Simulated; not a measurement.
# Cd2Sb2Se4Mn2, a composed functional: a self-consistent calculation at fixed positions

Program: an electronic-structure code (development build), plane waves with its own PAW datasets. The cell is a known structure type with other elements put in, at an estimated volume. It was generated, and needn't be a real material.

## Input

Lengths are in Å, energies in eV and positions fractional. Keys for the starting density, mixing and convergence are left out.

```yaml
crystal:
  lattice:
    - [0.0, 3.83667, 0.0]
    - [6.330758, -1.918335, 0.0]
    - [0.212914, 0.0, -9.603816]
  atoms:
    - { symbol: Cd, position: [0.36336, 0.72672, 0.9229] }
    - { symbol: Cd, position: [0.63664, 0.27328, 0.0771] }
    - { symbol: Sb, position: [0.29385, 0.5877, 0.31524] }
    - { symbol: Sb, position: [0.70615, 0.4123, 0.68476] }
    - { symbol: Se, position: [0.07442, 0.14884, 0.74199] }
    - { symbol: Se, position: [0.92558, 0.85116, 0.25801] }
    - { symbol: Se, position: [0.3611, 0.7222, 0.55477] }
    - { symbol: Se, position: [0.6389, 0.2778, 0.44523] }
    - { symbol: Mn, position: [0.0, 0.0, 0.5] }
    - { symbol: Mn, position: [0.0, 0.0, 0.0] }
kpoints:
  mp_grid: { grid: [5, 3, 2], shift: [0.5, 0.5, 0.0] }
magnetization:
  spin_polarized: false
scf:
  occupations: { method: fermi_dirac }
  lower_state_search: "off"
hamiltonian:
  pseudopotentials: { kind: paw }
  xc: { exchange: r2scan, correlation: pbe }
basis:
  ecutwfc: 500
```

## Result

- Free energy: -59246.7306 eV per cell, -5924.6731 eV per atom (its zero depends on the PAW datasets)
- Energy extrapolated to zero smearing: -59246.5862 eV per cell
- Valence electrons: 164
- k-points at the start of the run: 16
- Spin: not polarised

Electrons near each atom are the smooth valence density's integral over a sphere (radii in Å: Cd 1.40, Sb 1.40, Se 1.40, Mn 1.40). The spheres may overlap, only waves up to 11 Å⁻¹ are summed, and the values aren't ionic charges.

| Atom | Electrons |
|---|---|
| Cd 1 | 18.66 |
| Cd 2 | 18.66 |
| Sb 3 | 13.11 |
| Sb 4 | 13.11 |
| Se 5 | 15.18 |
| Se 6 | 15.18 |
| Se 7 | 15.21 |
| Se 8 | 15.21 |
| Mn 9 | 14.34 |
| Mn 10 | 14.23 |

Long-wave Fourier components of the smooth valence density, as its integral over the cell times exp(-iG·r), in electrons:

| h k l | d, Å | Re | Im |
|---|---|---|---|
| 0 0 1 | 9.604 | -7.70 | 0.00 |
| 0 1 0 | 6.329 | 12.3 | 0.00 |
| 0 1 1 | 5.339 | 16.4 | 0.00 |
| 0 1 -1 | 5.232 | -1.22 | 0.00 |
| 0 0 2 | 4.802 | 22.7 | 0.00 |
| 0 1 2 | 3.867 | -4.26 | 0.00 |
| 0 1 -2 | 3.785 | 34.7 | 0.00 |
| 1 0 0 | 3.672 | 4.06 | 0.00 |
| 1 -1 0 | 3.672 | 4.06 | 0.00 |
| 1 0 1 | 3.437 | 8.06 | 0.00 |
| 1 -1 -1 | 3.437 | 8.06 | 0.00 |
| 1 0 -1 | 3.422 | -11.3 | 0.00 |
| 1 -1 1 | 3.422 | -11.3 | 0.00 |
| 0 0 3 | 3.201 | 12.5 | 0.00 |

This state isn't known to be the ground state.
